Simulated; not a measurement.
# Fe4Dy2, r2SCAN +U: a self-consistent calculation at fixed positions

Program: an electronic-structure code (development build), plane waves with its own PAW datasets. The cell is a known structure type with other elements put in, at an estimated volume. It was generated, and needn't be a real material.

## Input

Lengths are in Å, energies in eV and positions fractional. Keys for the starting density, mixing and convergence are left out.

```yaml
crystal:
  lattice:
    - [-2.07331592, 3.40440537, 3.40708885]
    - [4.14663283, 0.0, 0.0]
    - [2.07331592, 3.40440537, -3.40708885]
  atoms:
    - { symbol: Fe, position: [0.212, 0.157, 0.898] }
    - { symbol: Fe, position: [0.602, 0.157, 0.288] }
    - { symbol: Fe, position: [0.788, 0.843, 0.102] }
    - { symbol: Fe, position: [0.398, 0.843, 0.712] }
    - { symbol: Dy, position: [0.798, 0.548, 0.702] }
    - { symbol: Dy, position: [0.202, 0.452, 0.298] }
kpoints:
  mp_grid: { grid: [4, 5, 4], shift: [0.0, 0.0, 0.0] }
magnetization:
  spin_polarized: false
scf:
  occupations: { method: methfessel_paxton, width: 0.1036 }
hamiltonian:
  pseudopotentials: { kind: paw }
  xc: r2scan
  hubbard:
    projectors: all-electron-ortho-atomic
    sites:
      - { species: Dy, l: f, u_eff: 4.5 }
      - { species: Fe, l: d, u_eff: 5.76 }
basis:
  ecutwfc: 500
```

## Result

- Free energy: -39143.2837 eV per cell, -6523.8806 eV per atom (its zero depends on the PAW datasets)
- Energy extrapolated to zero smearing: -39143.2857 eV per cell
- Valence electrons: 104
- k-points at the start of the run: 42 (the crystal's symmetry wasn't imposed)
- Spin: not polarised

Electrons near each atom are the smooth valence density's integral over a sphere (radii in Å: Fe 1.40, Dy 1.40). The spheres may overlap, only waves up to 11 Å⁻¹ are summed, and the values aren't ionic charges.

| Atom | Electrons |
|---|---|
| Fe 1 | 15.87 |
| Fe 2 | 15.83 |
| Fe 3 | 15.89 |
| Fe 4 | 15.88 |
| Dy 5 | 18.10 |
| Dy 6 | 18.11 |

Eigenvalues of the Hubbard occupation matrices (for one spin):

- Fe 1 3d: 0.14 0.49 0.92 0.93 0.95
- Fe 2 3d: 0.16 0.38 0.94 0.95 0.95
- Fe 3 3d: 0.09 0.57 0.91 0.93 0.94
- Fe 4 3d: 0.09 0.56 0.91 0.93 0.94
- Dy 5 4f: 0.00 0.01 0.85 0.99 0.99 1.00 1.00
- Dy 6 4f: 0.00 0.00 0.85 0.99 0.99 0.99 1.00

Long-wave Fourier components of the smooth valence density, as its integral over the cell times exp(-iG·r), in electrons:

| h k l | d, Å | Re | Im |
|---|---|---|---|
| 0 0 1 | 4.816 | 6.08 | 0.02 |
| 1 0 0 | 4.816 | -6.04 | 0.00 |
| 0 1 0 | 3.542 | 0.56 | 0.09 |
| 1 -1 -1 | 3.542 | 0.60 | -0.02 |
| 0 1 1 | 3.542 | 0.06 | 0.01 |
| 1 -1 0 | 3.542 | -0.06 | 0.01 |
| 1 0 -1 | 3.407 | 3.56 | 0.06 |
| 1 0 1 | 3.404 | 10.2 | -0.02 |
| 0 1 -1 | 2.455 | 24.8 | -0.27 |
| 1 1 0 | 2.455 | -24.9 | 0.05 |
| 1 -1 -2 | 2.455 | 24.7 | 0.12 |
| 2 -1 -1 | 2.455 | -24.7 | -0.08 |
| 1 1 1 | 2.455 | 37.6 | 0.19 |
| 1 -1 1 | 2.455 | 37.6 | -0.15 |

A later search on this cell and these settings reached a state 6.2 meV per atom lower, so the state above isn't the ground state.
